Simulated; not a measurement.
# Pd2Cl4, r2SCAN with spin-orbit coupling: a self-consistent calculation at fixed positions

Program: an electronic-structure code (development build), plane waves with its own PAW datasets. The cell is strained, with displaced atoms. It was generated, and needn't be a real material.

## Input

Lengths are in Å, energies in eV and positions fractional. Keys for the starting density, mixing and convergence are left out.

```yaml
crystal:
  lattice:
    - [3.744973, -0.064751, 0.009682]
    - [-0.056763, 3.347897, 0.068139]
    - [0.027954, 0.224409, 11.191936]
  atoms:
    - { symbol: Pd, position: [0.000833, 0.489027, 0.996115], spin: 1, spin_axis: [0.0025, 0.02005, 0.9998] }
    - { symbol: Pd, position: [0.514455, 0.003263, 0.497886], spin: 1, spin_axis: [0.0025, 0.02005, 0.9998] }
    - { symbol: Cl, position: [0.171549, 0.002793, 0.13512] }
    - { symbol: Cl, position: [0.326519, 0.495478, 0.631587] }
    - { symbol: Cl, position: [0.676648, 0.488512, 0.367569] }
    - { symbol: Cl, position: [0.82671, 0.011235, 0.870702] }
kpoints:
  mp_grid: { grid: [5, 5, 2], shift: [0.0, 0.0, 0.5] }
magnetization:
  noncollinear: true
  spin_orbit: true
scf:
  occupations: { method: fermi_dirac, width: 0.0819 }
hamiltonian:
  pseudopotentials: { kind: paw_fr }
  xc: r2scan
basis:
  ecutwfc: 500
```

## Result

- Free energy: -18293.2357 eV per cell, -3048.8726 eV per atom (its zero depends on the PAW datasets)
- Energy extrapolated to zero smearing: -18293.2353 eV per cell
- Valence electrons: 64
- k-points at the start of the run: 50
- Spin: spinor wavefunctions, with every site's spin moment under 0.01 μB

Electrons near each atom are the smooth valence density's integral over a sphere (radii in Å: Pd 1.40, Cl 1.28). The spheres may overlap, only waves up to 11 Å⁻¹ are summed, and the values aren't ionic charges.

| Atom | Electrons |
|---|---|
| Pd 1 | 17.35 |
| Pd 2 | 17.37 |
| Cl 3 | 6.22 |
| Cl 4 | 6.24 |
| Cl 5 | 6.29 |
| Cl 6 | 6.30 |

Long-wave Fourier components of the smooth valence density, as the integral over the cell of the density times exp(-iG·r), in electrons:

| h k l | d, Å | Re | Im |
|---|---|---|---|
| 0 0 2 | 5.592 | 29.1 | 1.18 |
| 1 0 0 | 3.743 | 0.18 | 1.19 |
| 0 0 3 | 3.728 | -0.04 | 0.88 |
| 1 0 1 | 3.556 | 31.1 | -0.77 |
| 1 0 -1 | 3.543 | 30.9 | -1.49 |
| 0 1 0 | 3.344 | 0.03 | -1.90 |
| 0 1 1 | 3.240 | -14.1 | -1.13 |
| 0 1 -1 | 3.169 | -14.1 | -0.01 |
| 1 0 2 | 3.120 | -12.6 | 1.53 |
| 1 0 -2 | 3.102 | 12.6 | 0.91 |
| 0 1 2 | 2.923 | 0.39 | -1.20 |
| 0 1 -2 | 2.820 | -0.33 | -0.71 |
| 0 0 4 | 2.796 | 9.61 | 2.08 |
| 1 0 3 | 2.650 | 16.6 | 0.47 |

This state isn't known to be the ground state.
